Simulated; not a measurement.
# Eu2Mn2P2Li2, PBE: a self-consistent calculation at fixed positions

Program: an electronic-structure code (development build), plane waves with its own PAW datasets. The cell is a known structure type with other elements put in, at an estimated volume. It was generated, and needn't be a real material.

## Input

Lengths are in Å, energies in eV and positions fractional. Keys for the starting density, mixing and convergence are left out.

```yaml
crystal:
  lattice:
    - [4.07095, 0.0, 0.0]
    - [0.0, 4.07095, 0.0]
    - [0.0, 0.0, 9.043333]
  atoms:
    - { symbol: Eu, position: [0.5, 0.0, 0.16119] }
    - { symbol: Eu, position: [0.0, 0.5, 0.83881] }
    - { symbol: Mn, position: [0.0, 0.0, 0.5] }
    - { symbol: Mn, position: [0.5, 0.5, 0.5] }
    - { symbol: P, position: [0.0, 0.5, 0.3411] }
    - { symbol: P, position: [0.5, 0.0, 0.6589] }
    - { symbol: Li, position: [0.0, 0.0, 0.0] }
    - { symbol: Li, position: [0.5, 0.5, 0.0] }
kpoints:
  mp_grid: { grid: [5, 5, 2], shift: [0.5, 0.5, 0.5] }
magnetization:
  spin_polarized: false
scf:
  occupations: { method: fermi_dirac }
  lower_state_search: "off"
hamiltonian:
  pseudopotentials: { kind: paw }
  xc: pbe
basis:
  ecutwfc: 420
```

## Result

- Free energy: -27235.3652 eV per cell, -3404.4206 eV per atom (its zero depends on the PAW datasets)
- Energy extrapolated to zero smearing: -27234.4074 eV per cell
- Valence electrons: 80
- k-points at the start of the run: 6
- Spin: not polarised

Electrons near each atom are the smooth valence density's integral over a sphere (radii in Å: Eu 1.40, Mn 1.40, P 1.39, Li 1.40). The spheres may overlap, only waves up to 11 Å⁻¹ are summed, and the values aren't ionic charges.

| Atom | Electrons |
|---|---|
| Eu 1 | 14.86 |
| Eu 2 | 14.86 |
| Mn 3 | 14.38 |
| Mn 4 | 14.38 |
| P 5 | 4.47 |
| P 6 | 4.47 |
| Li 7 | 3.25 |
| Li 8 | 3.25 |

Long-wave Fourier components of the smooth valence density, as its integral over the cell times exp(-iG·r), in electrons:

| h k l | d, Å | Re | Im |
|---|---|---|---|
| 0 0 1 | 9.043 | -11.3 | 0.00 |
| 0 0 2 | 4.522 | 16.1 | 0.00 |
| 0 1 1 | 3.712 | 0.00 | -14.9 |
| 0 1 -1 | 3.712 | 0.00 | 14.9 |
| 1 0 1 | 3.712 | 0.00 | 14.9 |
| 1 0 -1 | 3.712 | 0.00 | -14.9 |
| 0 1 2 | 3.025 | 0.00 | -20.6 |
| 0 1 -2 | 3.025 | 0.00 | 20.6 |
| 1 0 2 | 3.025 | 0.00 | 20.6 |
| 1 0 -2 | 3.025 | 0.00 | -20.6 |
| 0 0 3 | 3.014 | -32.7 | 0.00 |
| 1 1 0 | 2.879 | 1.93 | 0.00 |
| 1 -1 0 | 2.879 | 1.93 | 0.00 |
| 1 1 1 | 2.743 | -24.1 | 0.00 |

This state isn't known to be the ground state.
